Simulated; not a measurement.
# C2Rb2Pd, PBEsol with spin-orbit coupling: a self-consistent calculation at fixed positions

Program: an electronic-structure code (development build), plane waves with its own PAW datasets. The cell is strained, with displaced atoms. It was generated, and needn't be a real material.

## Input

Lengths are in Å, energies in eV and positions fractional. Keys for the starting density, mixing and convergence are left out.

```yaml
crystal:
  lattice:
    - [2.636674, 4.482442, 0.033409]
    - [-2.611704, 4.468025, -0.161187]
    - [0.192079, -0.072818, 5.068754]
  atoms:
    - { symbol: C, position: [0.011953, 0.982923, 0.369582] }
    - { symbol: C, position: [0.999022, 0.986284, 0.62423] }
    - { symbol: Rb, position: [0.318974, 0.335225, 0.264183] }
    - { symbol: Rb, position: [0.659895, 0.665753, 0.727399] }
    - { symbol: Pd, position: [0.013111, 0.007113, 0.001868], spin: 1, spin_axis: [0.03786, -0.01435, 0.99918] }
kpoints:
  mp_grid: { grid: [4, 4, 4], shift: [0.0, 0.5, 0.5] }
magnetization:
  noncollinear: true
  spin_orbit: true
scf:
  occupations: { method: fermi_dirac, width: 0.0118 }
hamiltonian:
  pseudopotentials: { kind: paw_fr }
  xc: pbesol
basis:
  ecutwfc: 420
```

## Result

- Free energy: -13836.3461 eV per cell, -2767.2692 eV per atom (its zero depends on the PAW datasets)
- Energy extrapolated to zero smearing: -13836.3461 eV per cell
- Valence electrons: 44
- k-points at the start of the run: 64
- Spin: spinor wavefunctions, with every site's spin moment under 0.01 μB

Electrons near each atom are the smooth valence density's integral over a sphere (radii in Å: C 1.06, Rb 1.40, Pd 1.40). The spheres may overlap, only waves up to 11 Å⁻¹ are summed, and the values aren't ionic charges.

| Atom | Electrons |
|---|---|
| C 1 | 4.32 |
| C 2 | 4.29 |
| Rb 3 | 7.50 |
| Rb 4 | 7.49 |
| Pd 5 | 17.84 |

Long-wave Fourier components of the smooth valence density, as its integral over the cell times exp(-iG·r), in electrons:

| h k l | d, Å | Re | Im |
|---|---|---|---|
| 0 0 1 | 5.057 | 9.17 | -0.31 |
| 1 0 0 | 4.534 | 15.4 | -1.83 |
| 0 1 0 | 4.506 | 15.0 | -0.02 |
| 1 1 0 | 4.474 | 14.8 | -1.86 |
| 0 1 -1 | 3.505 | 18.3 | -0.99 |
| 1 0 1 | 3.463 | 0.90 | -1.89 |
| 1 1 -1 | 3.400 | 1.39 | -1.89 |
| 1 1 1 | 3.304 | 17.2 | -1.27 |
| 1 0 -1 | 3.294 | 17.7 | -0.36 |
| 0 1 1 | 3.239 | 1.50 | -1.27 |
| 1 -1 0 | 2.619 | 20.8 | -0.43 |
| 2 1 0 | 2.600 | 20.4 | -1.16 |
| 1 2 0 | 2.584 | 20.3 | -0.73 |
| 0 0 2 | 2.528 | 3.64 | -0.58 |

This state isn't known to be the ground state.
